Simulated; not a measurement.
# K2NaF6Mo, r2SCAN: a self-consistent calculation at fixed positions

Program: an electronic-structure code (development build), plane waves with its own PAW datasets. The cell is a slab in vacuum. It was generated, and needn't be a real material.

## Input

Lengths are in Å, energies in eV and positions fractional. Keys for the starting density, mixing and convergence are left out.

```yaml
crystal:
  lattice:
    - [5.978733, 0.0, 0.0]
    - [2.965954, -5.136572, 0.0]
    - [0.0, 0.0, 20.61029246]
  atoms:
    - { symbol: K, position: [0.553709, 0.547962, 0.58342938] }
    - { symbol: K, position: [0.863402, 0.866048, 0.46995283] }
    - { symbol: Na, position: [0.570334, 0.509907, 0.4124153] }
    - { symbol: F, position: [0.364031, 0.375033, 0.46852653] }
    - { symbol: F, position: [0.543601, 0.021339, 0.5875847] }
    - { symbol: F, position: [0.048992, 0.048119, 0.57933256] }
    - { symbol: F, position: [0.895554, 0.378063, 0.4724981] }
    - { symbol: F, position: [0.072604, 0.513738, 0.57933091] }
    - { symbol: F, position: [0.36658, 0.901078, 0.47278567] }
    - { symbol: Mo, position: [0.183645, 0.227403, 0.52403048] }
kpoints:
  mp_grid: { grid: [4, 4, 1], shift: [0.5, 0.0, 0.0] }
magnetization:
  spin_polarized: false
scf:
  occupations: { method: fermi_dirac }
  lower_state_search: "off"
hamiltonian:
  pseudopotentials: { kind: paw }
  xc: r2scan
efield:
  axis: 3
  dipole_correction: true
  amplitude: -0.043
basis:
  ecutwfc: 500
```

## Result

- Free energy: -14406.3986 eV per cell, -1440.6399 eV per atom (its zero depends on the PAW datasets)
- Energy extrapolated to zero smearing: -14406.1981 eV per cell
- Valence electrons: 83
- k-points at the start of the run: 8
- Spin: not polarised

Electrons near each atom are the smooth valence density's integral over a sphere (radii in Å: K 1.40, Na 1.40, F 0.96, Mo 1.40). The spheres may overlap, only waves up to 11 Å⁻¹ are summed, and the values aren't ionic charges.

| Atom | Electrons |
|---|---|
| K 1 | 7.79 |
| K 2 | 7.80 |
| Na 3 | 8.40 |
| F 4 | 6.76 |
| F 5 | 6.68 |
| F 6 | 6.73 |
| F 7 | 6.85 |
| F 8 | 6.77 |
| F 9 | 6.76 |
| Mo 10 | 13.33 |

Long-wave Fourier components of the smooth valence density, as the integral over the cell of the density times exp(-iG·r), in electrons:

| h k l | d, Å | Re | Im |
|---|---|---|---|
| 0 0 1 | 20.610 | -76.3 | 6.83 |
| 0 0 2 | 10.305 | 58.3 | -11.0 |
| 0 0 3 | 6.870 | -34.6 | 10.7 |
| 1 0 0 | 5.178 | -2.40 | -8.00 |
| 1 1 0 | 5.157 | -6.25 | -10.9 |
| 0 0 4 | 5.153 | 11.4 | -5.53 |
| 0 1 0 | 5.137 | -5.77 | -10.6 |
| 1 0 1 | 5.022 | 4.38 | 11.6 |
| 1 0 -1 | 5.022 | -2.13 | 4.89 |
| 1 1 1 | 5.003 | 6.89 | 5.17 |
| 1 1 -1 | 5.003 | 6.69 | 14.9 |
| 0 1 1 | 4.984 | 6.59 | 14.7 |
| 0 1 -1 | 4.984 | 2.88 | 6.15 |
| 1 0 2 | 4.627 | -3.69 | -14.9 |

This state isn't known to be the ground state.
